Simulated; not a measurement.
# PrN, PBE: a self-consistent calculation at fixed positions

Program: an electronic-structure code (development build), plane waves with its own PAW datasets. The cell is a crystal's, with a point defect. It was generated, and needn't be a real material.

## Input

Lengths are in Å, energies in eV and positions fractional. Keys for the starting density, mixing and convergence are left out.

```yaml
crystal:
  lattice:
    - [0.001972, 2.607178, 2.609767]
    - [2.61412, 0.028183, 2.583557]
    - [2.637347, 2.604195, 0.004956]
  atoms:
    - { symbol: Pr, position: [0.994724, 0.998401, 0.013966] }
    - { symbol: "N", position: [0.488962, 0.501616, 0.506236] }
kpoints:
  mp_grid: { grid: [6, 6, 6], shift: [0.5, 0.0, 0.5] }
magnetization:
  spin_polarized: false
scf:
  occupations: { method: fermi_dirac }
  lower_state_search: "off"
hamiltonian:
  pseudopotentials: { kind: paw }
  xc: pbe
basis:
  ecutwfc: 420
```

## Result

- Free energy: -7320.9324 eV per cell, -3660.4662 eV per atom (its zero depends on the PAW datasets)
- Energy extrapolated to zero smearing: -7320.7565 eV per cell
- Valence electrons: 18
- k-points at the start of the run: 108
- Spin: not polarised

Electrons near each atom are the smooth valence density's integral over a sphere (radii in Å: Pr 1.40, N 1.02). The spheres may overlap, only waves up to 11 Å⁻¹ are summed, and the values aren't ionic charges.

| Atom | Electrons |
|---|---|
| Pr 1 | 10.42 |
| N 2 | 4.69 |

Long-wave Fourier components of the smooth valence density, as its integral over the cell times exp(-iG·r), in electrons:

| h k l | d, Å | Re | Im |
|---|---|---|---|
| 1 1 1 | 3.020 | 2.13 | -0.32 |
| 1 0 0 | 3.017 | 2.14 | -0.06 |
| 0 0 1 | 3.012 | 2.10 | -0.36 |
| 0 1 0 | 2.976 | 2.07 | 0.09 |
| 0 1 1 | 2.625 | 7.54 | -0.50 |
| 1 1 0 | 2.594 | 7.41 | 0.37 |
| 1 0 1 | 2.591 | 7.39 | -0.14 |
| 1 1 2 | 1.853 | 3.50 | -0.27 |
| 1 0 -1 | 1.853 | 3.49 | 0.40 |
| 2 1 1 | 1.845 | 3.46 | 0.13 |
| 1 2 1 | 1.837 | 3.42 | -0.04 |
| 1 -1 0 | 1.835 | 3.40 | 0.17 |
| 0 1 -1 | 1.822 | 3.32 | 0.21 |
| 0 1 2 | 1.585 | -0.32 | -0.04 |

This state isn't known to be the ground state.
